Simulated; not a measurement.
# Ga4Eu2, r2SCAN: a self-consistent calculation at fixed positions

Program: an electronic-structure code (development build), plane waves with its own PAW datasets. The cell matches entry 1524294 of the Crystallography Open Database, at 1.042 times its volume per atom.

## Input

Lengths are in Å, energies in eV and positions fractional. Keys for the starting density, mixing and convergence are left out.

```yaml
crystal:
  lattice:
    - [4.40548273, 0.0, 0.0]
    - [-2.20274136, 3.81525957, 0.0]
    - [0.0, 0.0, 9.16583748]
  atoms:
    - { symbol: Ga, position: [0.3333, 0.6667, 0.25] }
    - { symbol: Ga, position: [0.3333, 0.6667, 0.75] }
    - { symbol: Ga, position: [0.6666, 0.3333, 0.25] }
    - { symbol: Ga, position: [0.6666, 0.3333, 0.75] }
    - { symbol: Eu, position: [0.0, 0.0, 0.0] }
    - { symbol: Eu, position: [0.0, 0.0, 0.5] }
kpoints:
  mp_grid: { grid: [5, 5, 2], shift: [0.0, 0.0, 0.0] }
magnetization:
  spin_polarized: true
scf:
  occupations: { method: fermi_dirac, width: 0.035 }
hamiltonian:
  pseudopotentials: { kind: paw }
  xc: r2scan
basis:
  ecutwfc: 500
```

## Result

- Free energy: -32725.0646 eV per cell, -5454.1774 eV per atom (its zero depends on the PAW datasets)
- Energy extrapolated to zero smearing: -32725.0512 eV per cell
- Valence electrons: 86
- k-points at the start of the run: 18
- Spin: collinear
- Total spin moment of the cell: about 14.2 μB

Electrons near each atom are the smooth valence density's integral over a sphere (radii in Å: Ga 1.40, Eu 1.40). The spheres may overlap, only waves up to 11 Å⁻¹ are summed, and the values aren't ionic charges. The spin moments are the program's own, from other spheres that don't overlap.

| Atom | Electrons | Spin moment, μB |
|---|---|---|
| Ga 1 | 12.08 | 0.00 |
| Ga 2 | 12.08 | 0.00 |
| Ga 3 | 12.08 | 0.00 |
| Ga 4 | 12.08 | 0.00 |
| Eu 5 | 14.69 | 6.86 |
| Eu 6 | 14.69 | 6.86 |

Long-wave Fourier components of the smooth valence density, as its integral over the cell times exp(-iG·r), in electrons:

| h k l | d, Å | Re | Im |
|---|---|---|---|
| 0 0 2 | 4.583 | -18.1 | 0.00 |
| 1 -1 0 | 3.815 | 2.64 | -0.01 |
| 1 0 0 | 3.815 | 2.64 | -0.01 |
| 0 1 0 | 3.815 | 2.65 | 0.00 |
| 1 0 2 | 2.932 | 37.0 | 0.01 |
| 1 0 -2 | 2.932 | 37.0 | 0.01 |
| 1 -1 2 | 2.932 | 37.0 | 0.01 |
| 1 -1 -2 | 2.932 | 37.0 | 0.01 |
| 0 1 2 | 2.932 | 37.0 | 0.00 |
| 0 1 -2 | 2.932 | 37.0 | 0.00 |
| 0 0 4 | 2.292 | 45.1 | 0.00 |
| 2 -1 0 | 2.203 | 43.5 | 0.02 |
| 1 -2 0 | 2.203 | 43.5 | 0.01 |
| 1 1 0 | 2.203 | 43.5 | 0.01 |

This state isn't known to be the ground state.
